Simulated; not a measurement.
# Ga14Cs2, PBE: a self-consistent calculation at fixed positions

Program: an electronic-structure code (development build), plane waves with its own PAW datasets. The cell is a known structure type with other elements put in, at an estimated volume. It was generated, and needn't be a real material.

## Input

Lengths are in Å, energies in eV and positions fractional. Keys for the starting density, mixing and convergence are left out.

```yaml
crystal:
  lattice:
    - [5.801629, 3.350959, 0.0]
    - [5.801629, -3.350959, 0.0]
    - [-1.926261, -3.350959, -9.664656]
  atoms:
    - { symbol: Ga, position: [0.7385, 0.1823, 0.5562] }
    - { symbol: Ga, position: [0.2615, 0.8177, 0.4438] }
    - { symbol: Ga, position: [0.5882, 0.4561, 0.1321] }
    - { symbol: Ga, position: [0.4118, 0.5439, 0.8679] }
    - { symbol: Ga, position: [0.4848, 0.2169, 0.2679] }
    - { symbol: Ga, position: [0.5152, 0.7831, 0.7321] }
    - { symbol: Ga, position: [0.5148, 0.2022, 0.7316] }
    - { symbol: Ga, position: [0.0662, 0.2168, 0.2684] }
    - { symbol: Ga, position: [0.4852, 0.7978, 0.2684] }
    - { symbol: Ga, position: [0.9338, 0.7832, 0.7316] }
    - { symbol: Cs, position: [0.1107, 0.1949, 0.9158] }
    - { symbol: Cs, position: [0.8893, 0.8051, 0.0842] }
    - { symbol: Ga, position: [0.8651, 0.8174, 0.4439] }
    - { symbol: Ga, position: [0.7387, 0.5788, 0.5561] }
    - { symbol: Ga, position: [0.1349, 0.1826, 0.5561] }
    - { symbol: Ga, position: [0.2613, 0.4212, 0.4439] }
kpoints:
  mp_grid: { grid: [4, 3, 2], shift: [0.0, 0.0, 0.5] }
magnetization:
  spin_polarized: false
scf:
  occupations: { method: fermi_dirac }
  lower_state_search: "off"
hamiltonian:
  pseudopotentials: { kind: paw }
  xc: pbe
basis:
  ecutwfc: 420
```

## Result

- Free energy: -64305.7300 eV per cell, -4019.1081 eV per atom (its zero depends on the PAW datasets)
- Energy extrapolated to zero smearing: -64305.6901 eV per cell
- Valence electrons: 200
- k-points at the start of the run: 12
- Spin: not polarised

Electrons near each atom are the smooth valence density's integral over a sphere (radii in Å: Ga 1.40, Cs 1.40). The spheres may overlap, only waves up to 11 Å⁻¹ are summed, and the values aren't ionic charges.

| Atom | Electrons |
|---|---|
| Ga 1 | 12.14 |
| Ga 2 | 12.14 |
| Ga 3 | 11.99 |
| Ga 4 | 11.99 |
| Ga 5 | 11.97 |
| Ga 6 | 11.97 |
| Ga 7 | 11.97 |
| Ga 8 | 11.97 |
| Ga 9 | 11.97 |
| Ga 10 | 11.97 |
| Cs 11 | 6.74 |
| Cs 12 | 6.74 |
| Ga 13 | 12.14 |
| Ga 14 | 12.14 |
| Ga 15 | 12.14 |
| Ga 16 | 12.14 |

Long-wave Fourier components of the smooth valence density, as its integral over the cell times exp(-iG·r), in electrons:

| h k l | d, Å | Re | Im |
|---|---|---|---|
| 0 0 1 | 9.665 | -48.1 | 0.00 |
| 0 1 0 | 5.690 | -2.90 | 0.00 |
| 1 0 -1 | 5.690 | -2.90 | 0.00 |
| 1 1 0 | 5.690 | 2.81 | 0.00 |
| 0 1 1 | 5.388 | -22.8 | 0.00 |
| 1 0 0 | 5.388 | -22.8 | 0.00 |
| 1 1 -1 | 5.385 | 22.8 | 0.00 |
| 0 0 2 | 4.832 | -10.8 | 0.00 |
| 1 1 1 | 4.531 | 0.69 | 0.00 |
| 0 1 -1 | 4.529 | -0.80 | 0.00 |
| 1 0 -2 | 4.529 | -0.81 | 0.00 |
| 1 0 1 | 4.103 | -23.5 | 0.00 |
| 0 1 2 | 4.103 | -23.5 | 0.00 |
| 1 1 -2 | 4.100 | 23.3 | 0.00 |

This state isn't known to be the ground state.
